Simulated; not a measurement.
# Tm4Pb2Pd4, PBE: a self-consistent calculation at fixed positions

Program: an electronic-structure code (development build), plane waves with its own PAW datasets. The cell matches entry 1532879 of the Crystallography Open Database, at 0.993 times its volume per atom.

## Input

Lengths are in Å, energies in eV and positions fractional. Keys for the starting density, mixing and convergence are left out.

```yaml
crystal:
  lattice:
    - [7.68380777, 0.0, 0.0]
    - [0.0, 7.68380777, 0.0]
    - [0.0, 0.0, 3.58147387]
  atoms:
    - { symbol: Tm, position: [0.1716, 0.6716, 0.5] }
    - { symbol: Tm, position: [0.3284, 0.1716, 0.5] }
    - { symbol: Tm, position: [0.8284, 0.3284, 0.5] }
    - { symbol: Tm, position: [0.6716, 0.8284, 0.5] }
    - { symbol: Pb, position: [0.0, 0.0, 0.0] }
    - { symbol: Pb, position: [0.5, 0.5, 0.0] }
    - { symbol: Pd, position: [0.3706, 0.8706, 0.0] }
    - { symbol: Pd, position: [0.1294, 0.3706, 0.0] }
    - { symbol: Pd, position: [0.6294, 0.1294, 0.0] }
    - { symbol: Pd, position: [0.8706, 0.6294, 0.0] }
kpoints:
  mp_grid: { grid: [3, 3, 5], shift: [0.0, 0.0, 0.0] }
magnetization:
  spin_polarized: true
scf:
  occupations: { method: fermi_dirac, width: 0.1209 }
hamiltonian:
  pseudopotentials: { kind: paw }
  xc: pbe
basis:
  ecutwfc: 420
```

## Result

- Free energy: -103358.1019 eV per cell, -10335.8102 eV per atom (its zero depends on the PAW datasets)
- Energy extrapolated to zero smearing: -103357.4808 eV per cell
- Valence electrons: 192
- k-points at the start of the run: 23 (the crystal's symmetry wasn't imposed)
- Spin: collinear
- Total spin moment of the cell: about 5.5 μB

Electrons near each atom are the smooth valence density's integral over a sphere (radii in Å: Tm 1.40, Pb 1.40, Pd 1.40). The spheres may overlap, only waves up to 11 Å⁻¹ are summed, and the values aren't ionic charges. The spin moments are the program's own, from other spheres that don't overlap.

| Atom | Electrons | Spin moment, μB |
|---|---|---|
| Tm 1 | 20.96 | 1.40 |
| Tm 2 | 20.96 | 1.40 |
| Tm 3 | 20.96 | 1.40 |
| Tm 4 | 20.96 | 1.40 |
| Pb 5 | 12.13 | 0.00 |
| Pb 6 | 12.13 | 0.00 |
| Pd 7 | 17.38 | 0.01 |
| Pd 8 | 17.38 | 0.01 |
| Pd 9 | 17.38 | 0.01 |
| Pd 10 | 17.38 | 0.01 |

Long-wave Fourier components of the smooth valence density, as its integral over the cell times exp(-iG·r), in electrons:

| h k l | d, Å | Re | Im |
|---|---|---|---|
| 1 1 0 | 5.433 | -24.9 | 0.00 |
| 1 -1 0 | 5.433 | -24.9 | 0.00 |
| 0 2 0 | 3.842 | -23.8 | 0.00 |
| 2 0 0 | 3.842 | -23.8 | 0.00 |
| 0 0 1 | 3.582 | 1.61 | 0.00 |
| 1 2 0 | 3.436 | -12.4 | 0.00 |
| 1 -2 0 | 3.436 | 12.4 | 0.00 |
| 2 1 0 | 3.436 | 12.4 | 0.00 |
| 2 -1 0 | 3.436 | -12.4 | 0.00 |
| 1 1 1 | 2.990 | 7.03 | 0.00 |
| 1 1 -1 | 2.990 | 7.03 | 0.00 |
| 1 -1 1 | 2.990 | 7.03 | 0.00 |
| 1 -1 -1 | 2.990 | 7.03 | 0.00 |
| 2 2 0 | 2.717 | 31.6 | 0.00 |

This state isn't known to be the ground state. An open f shell has many self-consistent states, and a run often ends in a higher one.
